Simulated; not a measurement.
# Co15S10Sn10, r2SCAN: a self-consistent calculation at fixed positions

Program: an electronic-structure code (development build), plane waves with its own PAW datasets. The cell is a slab in vacuum. It was generated, and needn't be a real material.

## Input

Lengths are in Å, energies in eV and positions fractional. Keys for the starting density, mixing and convergence are left out.

```yaml
crystal:
  lattice:
    - [5.382322, 0.0, 0.0]
    - [-2.549901, 4.789915, 0.0]
    - [0.0, 0.0, 30.286979]
  atoms:
    - { symbol: Co, position: [0.058384, 0.453408, 0.022525] }
    - { symbol: Co, position: [0.425027, 0.158469, 0.163869] }
    - { symbol: Co, position: [0.775166, 0.83649, 0.306769] }
    - { symbol: Co, position: [0.12482, 0.505996, 0.449654] }
    - { symbol: Co, position: [0.509556, 0.204668, 0.590392] }
    - { symbol: Co, position: [0.212023, 0.293272, 0.092439] }
    - { symbol: Co, position: [0.586405, 0.964318, 0.235404] }
    - { symbol: Co, position: [0.961836, 0.68109, 0.380156] }
    - { symbol: Co, position: [0.310537, 0.34867, 0.519621] }
    - { symbol: Co, position: [0.662037, 0.032586, 0.660677] }
    - { symbol: Co, position: [0.575507, 0.466892, 0.020537] }
    - { symbol: Co, position: [0.905162, 0.154135, 0.160886] }
    - { symbol: Co, position: [0.267689, 0.81556, 0.308745] }
    - { symbol: Co, position: [0.649836, 0.525879, 0.449986] }
    - { symbol: Co, position: [0.981573, 0.183875, 0.593727] }
    - { symbol: S, position: [0.433297, 0.707957, 0.060937] }
    - { symbol: S, position: [0.788481, 0.39753, 0.20344] }
    - { symbol: S, position: [0.163678, 0.072372, 0.347642] }
    - { symbol: S, position: [0.504364, 0.76801, 0.490901] }
    - { symbol: S, position: [0.887288, 0.472132, 0.631966] }
    - { symbol: S, position: [0.037453, 0.901874, 0.120814] }
    - { symbol: S, position: [0.377509, 0.544357, 0.267862] }
    - { symbol: S, position: [0.755771, 0.246146, 0.406186] }
    - { symbol: S, position: [0.118305, 0.915814, 0.551038] }
    - { symbol: S, position: [0.451846, 0.593513, 0.696097] }
    - { symbol: Sn, position: [0.733779, 0.295886, 0.088953] }
    - { symbol: Sn, position: [0.080645, 0.991398, 0.232689] }
    - { symbol: Sn, position: [0.463546, 0.664228, 0.381653] }
    - { symbol: Sn, position: [0.806484, 0.34547, 0.521324] }
    - { symbol: Sn, position: [0.184589, 0.027092, 0.663058] }
    - { symbol: Sn, position: [0.048484, 0.967832, 0.021387] }
    - { symbol: Sn, position: [0.405965, 0.62749, 0.163651] }
    - { symbol: Sn, position: [0.765047, 0.315411, 0.304032] }
    - { symbol: Sn, position: [0.134243, 0.002379, 0.447575] }
    - { symbol: Sn, position: [0.492977, 0.707798, 0.59022] }
kpoints:
  mp_grid: { grid: [4, 4, 1], shift: [0.0, 0.0, 0.0] }
magnetization:
  spin_polarized: false
scf:
  occupations: { method: fermi_dirac, width: 0.041 }
  lower_state_search: "off"
hamiltonian:
  pseudopotentials: { kind: paw }
  xc: r2scan
basis:
  ecutwfc: 500
```

## Result

- Free energy: -146419.1384 eV per cell, -4183.4040 eV per atom (its zero depends on the PAW datasets)
- Energy extrapolated to zero smearing: -146419.0536 eV per cell
- Valence electrons: 455
- k-points at the start of the run: 10
- Spin: not polarised

Electrons near each atom are the smooth valence density's integral over a sphere (radii in Å: Co 1.39, S 1.32, Sn 1.40). The spheres may overlap, only waves up to 11 Å⁻¹ are summed, and the values aren't ionic charges.

| Atom | Electrons |
|---|---|
| Co 1 | 16.75 |
| Co 2 | 17.11 |
| Co 3 | 16.98 |
| Co 4 | 17.09 |
| Co 5 | 17.08 |
| Co 6 | 17.35 |
| Co 7 | 17.01 |
| Co 8 | 17.24 |
| Co 9 | 17.03 |
| Co 10 | 16.72 |
| Co 11 | 16.62 |
| Co 12 | 17.23 |
| Co 13 | 17.15 |
| Co 14 | 17.09 |
| Co 15 | 17.02 |
| S 16 | 5.56 |
| S 17 | 5.61 |
| S 18 | 5.68 |
| S 19 | 5.56 |
| S 20 | 5.46 |
| S 21 | 5.64 |
| S 22 | 5.50 |
| S 23 | 5.49 |
| S 24 | 5.45 |
| S 25 | 5.11 |
| Sn 26 | 12.34 |
| Sn 27 | 12.26 |
| Sn 28 | 12.31 |
| Sn 29 | 12.34 |
| Sn 30 | 12.17 |
| Sn 31 | 12.19 |
| Sn 32 | 12.20 |
| Sn 33 | 12.15 |
| Sn 34 | 12.22 |
| Sn 35 | 12.17 |

Long-wave Fourier components of the smooth valence density, as its integral over the cell times exp(-iG·r), in electrons:

| h k l | d, Å | Re | Im |
|---|---|---|---|
| 0 0 1 | 30.287 | -85.3 | -134 |
| 0 0 2 | 15.143 | 45.8 | -90.0 |
| 0 0 3 | 10.096 | 28.2 | -5.33 |
| 0 0 4 | 7.572 | -14.5 | -19.7 |
| 0 0 5 | 6.057 | 22.8 | -39.2 |
| 0 0 6 | 5.048 | 29.6 | 9.32 |
| 0 1 0 | 4.790 | 0.76 | -37.3 |
| 1 0 0 | 4.751 | -2.78 | -3.26 |
| 0 1 1 | 4.731 | 19.9 | -20.5 |
| 0 1 -1 | 4.731 | -18.9 | -18.0 |
| 1 0 1 | 4.694 | 8.88 | -14.1 |
| 1 0 -1 | 4.694 | 7.24 | 3.11 |
| 1 -1 0 | 4.633 | 9.46 | 12.9 |
| 1 -1 1 | 4.580 | 6.08 | 8.15 |

This state isn't known to be the ground state.
